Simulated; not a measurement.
# Cs2P6Zn8, PBE: a self-consistent calculation at fixed positions

Program: an electronic-structure code (development build), plane waves with its own PAW datasets. The cell is a slab in vacuum. It was generated, and needn't be a real material.

## Input

Lengths are in Å, energies in eV and positions fractional. Keys for the starting density, mixing and convergence are left out.

```yaml
crystal:
  lattice:
    - [5.649884, 0.0, 0.0]
    - [2.912473, -10.671999, 0.0]
    - [0.0, 0.0, 20.47639649]
  atoms:
    - { symbol: Cs, position: [0.170452, 0.540184, 0.4068264] }
    - { symbol: Cs, position: [0.665012, 0.601035, 0.5398816] }
    - { symbol: P, position: [0.766991, 0.329552, 0.43613713] }
    - { symbol: P, position: [0.261969, 0.398588, 0.57432859] }
    - { symbol: P, position: [0.572091, 0.737425, 0.39097802] }
    - { symbol: P, position: [0.995873, 0.798456, 0.50850534] }
    - { symbol: P, position: [0.432078, 0.04726, 0.48203542] }
    - { symbol: P, position: [0.844406, 0.127191, 0.61625418] }
    - { symbol: Zn, position: [0.098053, 0.16079, 0.38374582] }
    - { symbol: Zn, position: [0.567635, 0.243868, 0.52224955] }
    - { symbol: Zn, position: [0.601302, 0.155933, 0.39010645] }
    - { symbol: Zn, position: [0.039181, 0.246636, 0.51911167] }
    - { symbol: Zn, position: [0.238944, 0.867849, 0.4273683] }
    - { symbol: Zn, position: [0.69393, 0.950966, 0.55758521] }
    - { symbol: Zn, position: [0.750504, 0.902244, 0.42915259] }
    - { symbol: Zn, position: [0.20419, 0.961349, 0.56215268] }
kpoints:
  mp_grid: { grid: [4, 2, 1], shift: [0.0, 0.5, 0.0] }
magnetization:
  spin_polarized: false
scf:
  occupations: { method: fermi_dirac }
hamiltonian:
  pseudopotentials: { kind: paw }
  xc: pbe
basis:
  ecutwfc: 420
```

## Result

- Free energy: -42424.9324 eV per cell, -2651.5583 eV per atom (its zero depends on the PAW datasets)
- Energy extrapolated to zero smearing: -42424.7605 eV per cell
- Valence electrons: 144
- k-points at the start of the run: 4
- Spin: not polarised

Electrons near each atom are the smooth valence density's integral over a sphere (radii in Å: Cs 1.40, P 1.39, Zn 1.40). The spheres may overlap, only waves up to 11 Å⁻¹ are summed, and the values aren't ionic charges.

| Atom | Electrons |
|---|---|
| Cs 1 | 6.69 |
| Cs 2 | 6.70 |
| P 3 | 4.47 |
| P 4 | 4.17 |
| P 5 | 4.41 |
| P 6 | 4.61 |
| P 7 | 4.70 |
| P 8 | 4.14 |
| Zn 9 | 10.97 |
| Zn 10 | 11.38 |
| Zn 11 | 11.05 |
| Zn 12 | 11.23 |
| Zn 13 | 11.41 |
| Zn 14 | 11.49 |
| Zn 15 | 11.52 |
| Zn 16 | 11.13 |

Long-wave Fourier components of the smooth valence density, as its integral over the cell times exp(-iG·r), in electrons:

| h k l | d, Å | Re | Im |
|---|---|---|---|
| 0 0 1 | 20.476 | -127 | -16.5 |
| 0 1 0 | 10.672 | 41.2 | -16.7 |
| 0 0 2 | 10.238 | 83.4 | 22.8 |
| 0 1 1 | 9.464 | -36.7 | 10.1 |
| 0 1 -1 | 9.464 | -35.2 | 17.4 |
| 0 1 2 | 7.388 | 22.1 | -1.71 |
| 0 1 -2 | 7.388 | 22.8 | -12.4 |
| 0 0 3 | 6.825 | -32.6 | -14.9 |
| 0 1 3 | 5.750 | -1.71 | -2.53 |
| 0 1 -3 | 5.750 | -10.2 | 5.25 |
| 1 1 0 | 5.473 | 1.15 | 1.97 |
| 1 0 0 | 5.451 | -0.18 | 4.96 |
| 0 2 0 | 5.336 | -6.70 | 4.67 |
| 1 1 1 | 5.287 | -0.24 | -0.41 |

This state isn't known to be the ground state.
